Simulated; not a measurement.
# Yb4Ge8, r2SCAN: a self-consistent calculation at fixed positions

Program: an electronic-structure code (development build), plane waves with its own PAW datasets. The cell is a known structure type with other elements put in, at an estimated volume. It was generated, and needn't be a real material.

## Input

Lengths are in Å, energies in eV and positions fractional. Keys for the starting density, mixing and convergence are left out.

```yaml
crystal:
  lattice:
    - [0.0, 7.50517771, 0.0]
    - [4.68548605, 0.0, 0.0]
    - [-4.68548506, 0.0, 7.75517982]
  atoms:
    - { symbol: Yb, position: [0.25, 0.5503, 0.5503] }
    - { symbol: Yb, position: [0.75, 0.5503, 0.0503] }
    - { symbol: Yb, position: [0.25, 0.4497, 0.9497] }
    - { symbol: Yb, position: [0.75, 0.4497, 0.4497] }
    - { symbol: Ge, position: [0.0587, 0.1641, 0.1641] }
    - { symbol: Ge, position: [0.5587, 0.1641, 0.6641] }
    - { symbol: Ge, position: [0.4413, 0.1641, 0.1641] }
    - { symbol: Ge, position: [0.9413, 0.1641, 0.6641] }
    - { symbol: Ge, position: [0.4413, 0.8359, 0.3359] }
    - { symbol: Ge, position: [0.9413, 0.8359, 0.8359] }
    - { symbol: Ge, position: [0.0587, 0.8359, 0.3359] }
    - { symbol: Ge, position: [0.5587, 0.8359, 0.8359] }
kpoints:
  mp_grid: { grid: [3, 5, 3], shift: [0.5, 0.5, 0.5] }
magnetization:
  spin_polarized: true
scf:
  occupations: { method: fermi_dirac }
hamiltonian:
  pseudopotentials: { kind: paw }
  xc: r2scan
basis:
  ecutwfc: 500
```

## Result

- Free energy: -89650.8669 eV per cell, -7470.9056 eV per atom (its zero depends on the PAW datasets)
- Energy extrapolated to zero smearing: -89650.6400 eV per cell
- Valence electrons: 208
- k-points at the start of the run: 16
- Spin: collinear, with every site's spin moment under 0.01 μB

Electrons near each atom are the smooth valence density's integral over a sphere (radii in Å: Yb 1.40, Ge 1.40). The spheres may overlap, only waves up to 11 Å⁻¹ are summed, and the values aren't ionic charges.

| Atom | Electrons |
|---|---|
| Yb 1 | 22.01 |
| Yb 2 | 22.01 |
| Yb 3 | 22.01 |
| Yb 4 | 22.01 |
| Ge 5 | 12.89 |
| Ge 6 | 12.89 |
| Ge 7 | 12.89 |
| Ge 8 | 12.89 |
| Ge 9 | 12.89 |
| Ge 10 | 12.89 |
| Ge 11 | 12.89 |
| Ge 12 | 12.89 |

Long-wave Fourier components of the smooth valence density, as its integral over the cell times exp(-iG·r), in electrons:

| h k l | d, Å | Re | Im |
|---|---|---|---|
| 1 0 1 | 5.393 | -4.39 | 0.00 |
| 1 0 -1 | 5.393 | 4.39 | 0.00 |
| 0 1 0 | 4.010 | -26.0 | 0.00 |
| 0 1 -2 | 4.010 | -26.0 | 0.00 |
| 0 0 2 | 3.878 | 18.7 | 0.00 |
| 2 0 0 | 3.753 | -9.34 | 0.00 |
| 1 1 1 | 2.776 | -60.4 | 0.00 |
| 1 1 -3 | 2.776 | 60.4 | 0.00 |
| 1 -1 3 | 2.776 | -60.4 | 0.00 |
| 1 -1 -1 | 2.776 | 60.4 | 0.00 |
| 2 1 0 | 2.740 | 86.8 | 0.00 |
| 2 1 -2 | 2.740 | 86.8 | 0.00 |
| 2 -1 0 | 2.740 | 86.8 | 0.00 |
| 2 -1 2 | 2.740 | 86.8 | 0.00 |

This state isn't known to be the ground state.
